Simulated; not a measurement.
# U3O10H2, PBE: a self-consistent calculation at fixed positions

Program: an electronic-structure code (development build), plane waves with its own PAW datasets. The cell matches entry 2106732 of the Crystallography Open Database, at 1.043 times its volume per atom.

## Input

Lengths are in Å, energies in eV and positions fractional. Keys for the starting density, mixing and convergence are left out.

```yaml
crystal:
  lattice:
    - [3.631747, -1.696224, 4.27677]
    - [0.206066, 7.518149, 0.0]
    - [-3.256388, -1.696224, 4.27677]
  atoms:
    - { symbol: U, position: [0.43, 0.255, 0.543] }
    - { symbol: U, position: [0.57, 0.745, 0.457] }
    - { symbol: O, position: [0.066, 0.249, 0.899] }
    - { symbol: O, position: [0.934, 0.751, 0.101] }
    - { symbol: H, position: [0.23, 0.571, 0.891] }
    - { symbol: H, position: [0.77, 0.429, 0.109] }
    - { symbol: O, position: [0.735, 0.861, 0.687] }
    - { symbol: O, position: [0.265, 0.139, 0.313] }
    - { symbol: O, position: [0.7, 0.028, 0.28] }
    - { symbol: O, position: [0.3, 0.972, 0.72] }
    - { symbol: O, position: [0.616, 0.337, 0.821] }
    - { symbol: O, position: [0.384, 0.663, 0.179] }
    - { symbol: U, position: [0.0, 0.0, 0.0] }
    - { symbol: O, position: [0.302, 0.556, 0.683] }
    - { symbol: O, position: [0.698, 0.444, 0.317] }
kpoints:
  mp_grid: { grid: [3, 3, 4], shift: [0.5, 0.5, 0.5] }
magnetization:
  spin_polarized: false
scf:
  occupations: { method: fermi_dirac }
  lower_state_search: "off"
hamiltonian:
  pseudopotentials: { kind: paw }
  xc: pbe
basis:
  ecutwfc: 420
```

## Result

- Free energy: -47988.8601 eV per cell, -3199.2573 eV per atom (its zero depends on the PAW datasets)
- Energy extrapolated to zero smearing: -47988.8595 eV per cell
- Valence electrons: 104
- k-points at the start of the run: 18
- Spin: not polarised

Electrons near each atom are the smooth valence density's integral over a sphere (radii in Å: U 1.40, O 0.95, H 0.66). The spheres may overlap, only waves up to 11 Å⁻¹ are summed, and the values aren't ionic charges.

| Atom | Electrons |
|---|---|
| U 1 | 11.86 |
| U 2 | 11.86 |
| O 3 | 5.62 |
| O 4 | 5.62 |
| H 5 | 0.72 |
| H 6 | 0.72 |
| O 7 | 6.01 |
| O 8 | 6.01 |
| O 9 | 5.71 |
| O 10 | 5.71 |
| O 11 | 5.57 |
| O 12 | 5.57 |
| U 13 | 11.47 |
| O 14 | 5.75 |
| O 15 | 5.75 |

Long-wave Fourier components of the smooth valence density, as the integral over the cell of the density times exp(-iG·r), in electrons:

| h k l | d, Å | Re | Im |
|---|---|---|---|
| 0 1 0 | 6.989 | 10.9 | 0.00 |
| 1 0 0 | 5.508 | -14.2 | 0.00 |
| 0 0 1 | 5.221 | -4.97 | 0.00 |
| 0 1 -1 | 4.827 | -0.68 | 0.00 |
| 1 -1 0 | 4.822 | 21.4 | 0.00 |
| 1 -1 1 | 4.451 | 1.22 | 0.00 |
| 1 0 1 | 4.277 | 37.9 | 0.00 |
| 1 1 0 | 3.957 | 4.41 | 0.00 |
| 0 1 1 | 3.743 | 9.81 | 0.00 |
| 0 2 0 | 3.494 | -5.38 | 0.00 |
| 1 0 -1 | 3.438 | 17.0 | 0.00 |
| 1 -2 1 | 3.386 | -1.51 | 0.00 |
| 0 2 -1 | 3.331 | 18.6 | 0.00 |
| 1 -2 0 | 3.262 | 25.1 | 0.00 |

This state isn't known to be the ground state.
